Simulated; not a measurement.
# HfAg2Sn2, r2SCAN: a self-consistent calculation at fixed positions

Program: an electronic-structure code (development build), plane waves with its own PAW datasets. The cell is a known structure type with other elements put in, at an estimated volume, with no exact symmetry. It was generated, and needn't be a real material.

## Input

Lengths are in Å, energies in eV and positions fractional. Keys for the starting density, mixing and convergence are left out.

```yaml
crystal:
  lattice:
    - [0.02564993, 4.46056462, 0.02498983]
    - [4.84241481, 0.02564993, 0.11966733]
    - [2.29284594, 2.21362391, -4.99110581]
  atoms:
    - { symbol: Hf, position: [0.9845, 0.983123, 0.008818] }
    - { symbol: Ag, position: [0.76958, 0.251399, 0.501896] }
    - { symbol: Ag, position: [0.257807, 0.764411, 0.491811] }
    - { symbol: Sn, position: [0.391768, 0.367381, 0.236567] }
    - { symbol: Sn, position: [0.617333, 0.610676, 0.758097] }
kpoints:
  mp_grid: { grid: [5, 4, 4], shift: [0.5, 0.5, 0.0] }
magnetization:
  spin_polarized: false
scf:
  occupations: { method: gaussian, width: 0.0141 }
  lower_state_search: "off"
hamiltonian:
  pseudopotentials: { kind: paw }
  xc: r2scan
basis:
  ecutwfc: 500
```

## Result

- Free energy: -43015.4256 eV per cell, -8603.0851 eV per atom (its zero depends on the PAW datasets)
- Energy extrapolated to zero smearing: -43015.4255 eV per cell
- Valence electrons: 92
- k-points at the start of the run: 40
- Spin: not polarised

Electrons near each atom are the smooth valence density's integral over a sphere (radii in Å: Hf 1.40, Ag 1.40, Sn 1.40). The spheres may overlap, only waves up to 11 Å⁻¹ are summed, and the values aren't ionic charges.

| Atom | Electrons |
|---|---|
| Hf 1 | 23.56 |
| Ag 2 | 18.27 |
| Ag 3 | 18.27 |
| Sn 4 | 12.58 |
| Sn 5 | 12.58 |

Long-wave Fourier components of the smooth valence density, as its integral over the cell times exp(-iG·r), in electrons:

| h k l | d, Å | Re | Im |
|---|---|---|---|
| 0 0 1 | 5.058 | -9.08 | -1.84 |
| 0 1 0 | 4.456 | 6.90 | 1.12 |
| 0 1 1 | 4.277 | 5.05 | -0.26 |
| 1 0 0 | 4.098 | 5.90 | 2.35 |
| 1 0 1 | 4.065 | 3.99 | 1.17 |
| 1 1 1 | 3.296 | 8.92 | 6.86 |
| 1 -1 0 | 3.262 | 8.87 | -0.88 |
| 0 1 -1 | 2.837 | 24.6 | 3.32 |
| 1 1 0 | 2.819 | 41.6 | 0.15 |
| 1 -1 1 | 2.776 | 40.1 | -1.45 |
| 1 1 2 | 2.708 | 39.6 | -0.72 |
| 1 -1 -1 | 2.708 | 41.0 | -0.76 |
| 1 0 -1 | 2.704 | 24.5 | 2.07 |
| 0 1 2 | 2.701 | 24.5 | 0.85 |

This state isn't known to be the ground state.
